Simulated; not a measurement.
# Sr4Fe2F2O6, PBE: a self-consistent calculation at fixed positions

Program: an electronic-structure code (development build), plane waves with its own PAW datasets. The cell is strained, with displaced atoms. It was generated, and needn't be a real material.

## Input

Lengths are in Å, energies in eV and positions fractional. Keys for the starting density, mixing and convergence are left out.

```yaml
crystal:
  lattice:
    - [3.7683, -0.002965, 0.004153]
    - [-0.002965, 3.805324, 0.016286]
    - [0.014151, 0.055492, 12.967962]
  atoms:
    - { symbol: Sr, position: [0.28186, 0.222649, 0.122875] }
    - { symbol: Sr, position: [0.790203, 0.778558, 0.862209] }
    - { symbol: Sr, position: [0.23425, 0.212657, 0.387247] }
    - { symbol: Sr, position: [0.772232, 0.760361, 0.619498] }
    - { symbol: Fe, position: [0.767478, 0.734926, 0.263251] }
    - { symbol: Fe, position: [0.249575, 0.243776, 0.744984] }
    - { symbol: F, position: [0.752865, 0.756107, 0.072942] }
    - { symbol: F, position: [0.234168, 0.27878, 0.939771] }
    - { symbol: O, position: [0.236358, 0.753307, 0.253489] }
    - { symbol: O, position: [0.775158, 0.230749, 0.244873] }
    - { symbol: O, position: [0.754167, 0.241677, 0.748511] }
    - { symbol: O, position: [0.231737, 0.745138, 0.753218] }
    - { symbol: O, position: [0.748471, 0.71503, 0.433955] }
    - { symbol: O, position: [0.26165, 0.241885, 0.588145] }
kpoints:
  mp_grid: { grid: [5, 5, 2], shift: [0.0, 0.5, 0.5] }
magnetization:
  spin_polarized: false
scf:
  occupations: { method: fermi_dirac, width: 0.0505 }
  lower_state_search: "off"
hamiltonian:
  pseudopotentials: { kind: paw }
  xc: pbe
basis:
  ecutwfc: 420
```

## Result

- Free energy: -28170.4611 eV per cell, -2012.1758 eV per atom (its zero depends on the PAW datasets)
- Energy extrapolated to zero smearing: -28170.4038 eV per cell
- Valence electrons: 122
- k-points at the start of the run: 25
- Spin: not polarised

Electrons near each atom are the smooth valence density's integral over a sphere (radii in Å: Sr 1.40, Fe 1.40, F 0.96, O 0.95). The spheres may overlap, only waves up to 11 Å⁻¹ are summed, and the values aren't ionic charges.

| Atom | Electrons |
|---|---|
| Sr 1 | 8.17 |
| Sr 2 | 8.31 |
| Sr 3 | 8.13 |
| Sr 4 | 8.20 |
| Fe 5 | 16.58 |
| Fe 6 | 16.70 |
| F 7 | 6.69 |
| F 8 | 6.69 |
| O 9 | 5.76 |
| O 10 | 5.74 |
| O 11 | 5.79 |
| O 12 | 5.80 |
| O 13 | 5.54 |
| O 14 | 5.56 |

Long-wave Fourier components of the smooth valence density, as its integral over the cell times exp(-iG·r), in electrons:

| h k l | d, Å | Re | Im |
|---|---|---|---|
| 0 0 1 | 12.968 | -0.80 | 1.18 |
| 0 0 2 | 6.484 | -35.8 | -0.30 |
| 0 0 3 | 4.322 | 4.34 | -2.48 |
| 0 1 0 | 3.805 | 2.26 | 0.13 |
| 1 0 0 | 3.768 | 5.37 | -0.10 |
| 0 1 1 | 3.660 | 18.6 | -0.83 |
| 0 1 -1 | 3.643 | -18.3 | -2.07 |
| 1 0 1 | 3.621 | 18.5 | -1.04 |
| 1 0 -1 | 3.616 | -18.4 | -1.50 |
| 0 1 2 | 3.294 | -4.15 | -2.07 |
| 0 1 -2 | 3.270 | 1.52 | 0.47 |
| 1 0 2 | 3.261 | -4.00 | 2.19 |
| 1 0 -2 | 3.255 | -1.91 | -3.57 |
| 0 0 4 | 3.242 | 17.4 | -2.33 |

This state isn't known to be the ground state.
